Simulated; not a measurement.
# Ni2Ir4, PBE: a self-consistent calculation at fixed positions

Program: an electronic-structure code (development build), plane waves with its own PAW datasets. The cell is a known structure type with other elements put in, then strained and with its atoms displaced. It was generated, and needn't be a real material.

## Input

Lengths are in Å, energies in eV and positions fractional. Keys for the starting density, mixing and convergence are left out.

```yaml
crystal:
  lattice:
    - [-0.002726, 3.479611, 3.48104]
    - [3.480795, -0.000896, 3.479209]
    - [3.48514, 3.482126, -0.005241]
  atoms:
    - { symbol: Ni, position: [0.980275, 0.025502, 0.958023] }
    - { symbol: Ni, position: [0.246712, 0.229198, 0.305327] }
    - { symbol: Ir, position: [0.616682, 0.64503, 0.617112] }
    - { symbol: Ir, position: [0.115935, 0.659632, 0.621818] }
    - { symbol: Ir, position: [0.593643, 0.61828, 0.176725] }
    - { symbol: Ir, position: [0.55382, 0.086749, 0.704554] }
kpoints:
  mp_grid: { grid: [5, 5, 5], shift: [0.0, 0.0, 0.5] }
magnetization:
  spin_polarized: false
scf:
  occupations: { method: fermi_dirac }
  lower_state_search: "off"
hamiltonian:
  pseudopotentials: { kind: paw }
  xc: pbe
basis:
  ecutwfc: 420
```

## Result

- Free energy: -59415.0415 eV per cell, -9902.5069 eV per atom (its zero depends on the PAW datasets)
- Energy extrapolated to zero smearing: -59414.8687 eV per cell
- Valence electrons: 104
- k-points at the start of the run: 63
- Spin: not polarised

Electrons near each atom are the smooth valence density's integral over a sphere (radii in Å: Ni 1.38, Ir 1.40). The spheres may overlap, only waves up to 11 Å⁻¹ are summed, and the values aren't ionic charges.

| Atom | Electrons |
|---|---|
| Ni 1 | 17.50 |
| Ni 2 | 17.49 |
| Ir 3 | 16.73 |
| Ir 4 | 16.64 |
| Ir 5 | 16.72 |
| Ir 6 | 16.71 |

Long-wave Fourier components of the smooth valence density, as its integral over the cell times exp(-iG·r), in electrons:

| h k l | d, Å | Re | Im |
|---|---|---|---|
| 0 0 1 | 4.026 | -6.63 | 7.37 |
| 1 0 0 | 4.022 | -6.54 | -2.33 |
| 0 1 0 | 4.020 | 4.24 | 4.71 |
| 1 1 1 | 4.018 | 0.41 | 1.25 |
| 0 1 1 | 3.484 | 3.22 | 4.05 |
| 1 1 0 | 3.483 | -3.34 | -5.08 |
| 1 0 1 | 3.481 | 0.83 | 10.1 |
| 1 0 -1 | 2.466 | 21.1 | 4.82 |
| 0 1 -1 | 2.463 | 24.1 | -10.9 |
| 1 1 2 | 2.463 | 21.3 | -0.90 |
| 1 -1 0 | 2.462 | 23.9 | 1.04 |
| 2 1 1 | 2.461 | 21.8 | 8.07 |
| 1 2 1 | 2.461 | 24.5 | -5.25 |
| 0 1 2 | 2.103 | 25.5 | 21.8 |

This state isn't known to be the ground state.
